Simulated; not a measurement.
# IrSi3La, PBE: a self-consistent calculation at fixed positions

Program: an electronic-structure code (development build), plane waves with its own PAW datasets. The cell is strained, with displaced atoms. It was generated, and needn't be a real material.

## Input

Lengths are in Å, energies in eV and positions fractional. Keys for the starting density, mixing and convergence are left out.

```yaml
crystal:
  lattice:
    - [0.008375, 4.336379, -0.002518]
    - [4.343178, 0.008375, 0.00309]
    - [2.172227, 2.175269, -4.970363]
  atoms:
    - { symbol: Ir, position: [0.956285, 0.998252, 0.019785] }
    - { symbol: Si, position: [0.748436, 0.791373, 0.429043] }
    - { symbol: Si, position: [0.670926, 0.139959, 0.776012] }
    - { symbol: Si, position: [0.037746, 0.613543, 0.802891] }
    - { symbol: La, position: [0.307567, 0.298644, 0.324227] }
kpoints:
  mp_grid: { grid: [5, 5, 4], shift: [0.5, 0.0, 0.0] }
magnetization:
  spin_polarized: false
scf:
  occupations: { method: fermi_dirac }
  lower_state_search: "off"
hamiltonian:
  pseudopotentials: { kind: paw }
  xc: pbe
basis:
  ecutwfc: 420
```

## Result

- Free energy: -20094.9454 eV per cell, -4018.9891 eV per atom (its zero depends on the PAW datasets)
- Energy extrapolated to zero smearing: -20094.9231 eV per cell
- Valence electrons: 40
- k-points at the start of the run: 51
- Spin: not polarised

Electrons near each atom are the smooth valence density's integral over a sphere (radii in Å: Ir 1.40, Si 1.40, La 1.40). The spheres may overlap, only waves up to 11 Å⁻¹ are summed, and the values aren't ionic charges.

| Atom | Electrons |
|---|---|
| Ir 1 | 16.62 |
| Si 2 | 4.07 |
| Si 3 | 3.74 |
| Si 4 | 3.48 |
| La 5 | 8.29 |

Long-wave Fourier components of the smooth valence density, as its integral over the cell times exp(-iG·r), in electrons:

| h k l | d, Å | Re | Im |
|---|---|---|---|
| 0 0 1 | 4.971 | 9.38 | -4.52 |
| 0 1 0 | 3.982 | 11.0 | -3.87 |
| 0 1 1 | 3.978 | 8.49 | 0.80 |
| 1 0 1 | 3.976 | 8.40 | 5.48 |
| 1 0 0 | 3.973 | 10.8 | 1.03 |
| 1 1 1 | 3.075 | 12.9 | 3.98 |
| 1 -1 0 | 3.063 | 12.9 | 2.47 |
| 0 1 -1 | 2.636 | 10.9 | 1.31 |
| 1 0 2 | 2.635 | 10.8 | 1.35 |
| 0 1 2 | 2.633 | 10.8 | -0.54 |
| 1 0 -1 | 2.631 | 11.2 | 2.88 |
| 1 1 0 | 2.615 | 5.09 | 5.63 |
| 1 1 2 | 2.615 | 7.47 | -4.23 |
| 1 -1 1 | 2.610 | 6.32 | -3.06 |

This state isn't known to be the ground state.
